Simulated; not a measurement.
# Ag2Cd4Au2, PBE: a self-consistent calculation at fixed positions

Program: an electronic-structure code (development build), plane waves with its own PAW datasets. The cell is strained, with displaced atoms. It was generated, and needn't be a real material.

## Input

Lengths are in Å, energies in eV and positions fractional. Keys for the starting density, mixing and convergence are left out.

```yaml
crystal:
  lattice:
    - [-3.287945, 6.646186, 3.305454]
    - [3.197121, -0.027103, 3.268836]
    - [3.159583, 3.253695, 0.010435]
  atoms:
    - { symbol: Ag, position: [0.001328, 0.012912, 0.934857] }
    - { symbol: Ag, position: [0.543958, 0.498682, 0.021192] }
    - { symbol: Cd, position: [0.139823, 0.440052, 0.236656] }
    - { symbol: Cd, position: [0.622752, 0.81053, 0.258358] }
    - { symbol: Cd, position: [0.403467, 0.063277, 0.790376] }
    - { symbol: Cd, position: [0.890806, 0.635415, 0.773863] }
    - { symbol: Au, position: [0.24129, 0.762857, 0.484971] }
    - { symbol: Au, position: [0.745275, 0.273839, 0.504185] }
kpoints:
  mp_grid: { grid: [3, 5, 5], shift: [0.0, 0.0, 0.0] }
magnetization:
  spin_polarized: false
scf:
  occupations: { method: fermi_dirac }
  lower_state_search: "off"
hamiltonian:
  pseudopotentials: { kind: paw }
  xc: pbe
basis:
  ecutwfc: 420
```

## Result

- Free energy: -74495.6790 eV per cell, -9311.9599 eV per atom (its zero depends on the PAW datasets)
- Energy extrapolated to zero smearing: -74495.6399 eV per cell
- Valence electrons: 156
- k-points at the start of the run: 38
- Spin: not polarised

Electrons near each atom are the smooth valence density's integral over a sphere (radii in Å: Ag 1.40, Cd 1.40, Au 1.40). The spheres may overlap, only waves up to 11 Å⁻¹ are summed, and the values aren't ionic charges.

| Atom | Electrons |
|---|---|
| Ag 1 | 18.25 |
| Ag 2 | 18.35 |
| Cd 3 | 18.97 |
| Cd 4 | 19.12 |
| Cd 5 | 18.96 |
| Cd 6 | 19.06 |
| Au 7 | 18.02 |
| Au 8 | 18.03 |

Long-wave Fourier components of the smooth valence density, as its integral over the cell times exp(-iG·r), in electrons:

| h k l | d, Å | Re | Im |
|---|---|---|---|
| 1 0 0 | 7.610 | -1.24 | 4.51 |
| 0 1 0 | 3.939 | -5.66 | 13.3 |
| 1 0 1 | 3.924 | -4.28 | 9.96 |
| 0 1 1 | 3.852 | 5.51 | 17.7 |
| 2 0 0 | 3.805 | 5.20 | -11.3 |
| 1 -1 0 | 3.777 | -6.65 | -6.88 |
| 1 1 1 | 3.735 | -5.09 | -1.61 |
| 0 0 1 | 3.719 | 6.62 | 2.30 |
| 2 0 1 | 3.294 | -5.68 | 14.5 |
| 1 1 0 | 3.273 | -2.02 | -6.17 |
| 1 -1 -1 | 3.200 | -4.15 | 0.81 |
| 2 -1 0 | 3.012 | 4.62 | 16.4 |
| 2 1 1 | 3.008 | 4.76 | 1.94 |
| 1 0 -1 | 2.960 | 2.12 | -5.94 |

This state isn't known to be the ground state.
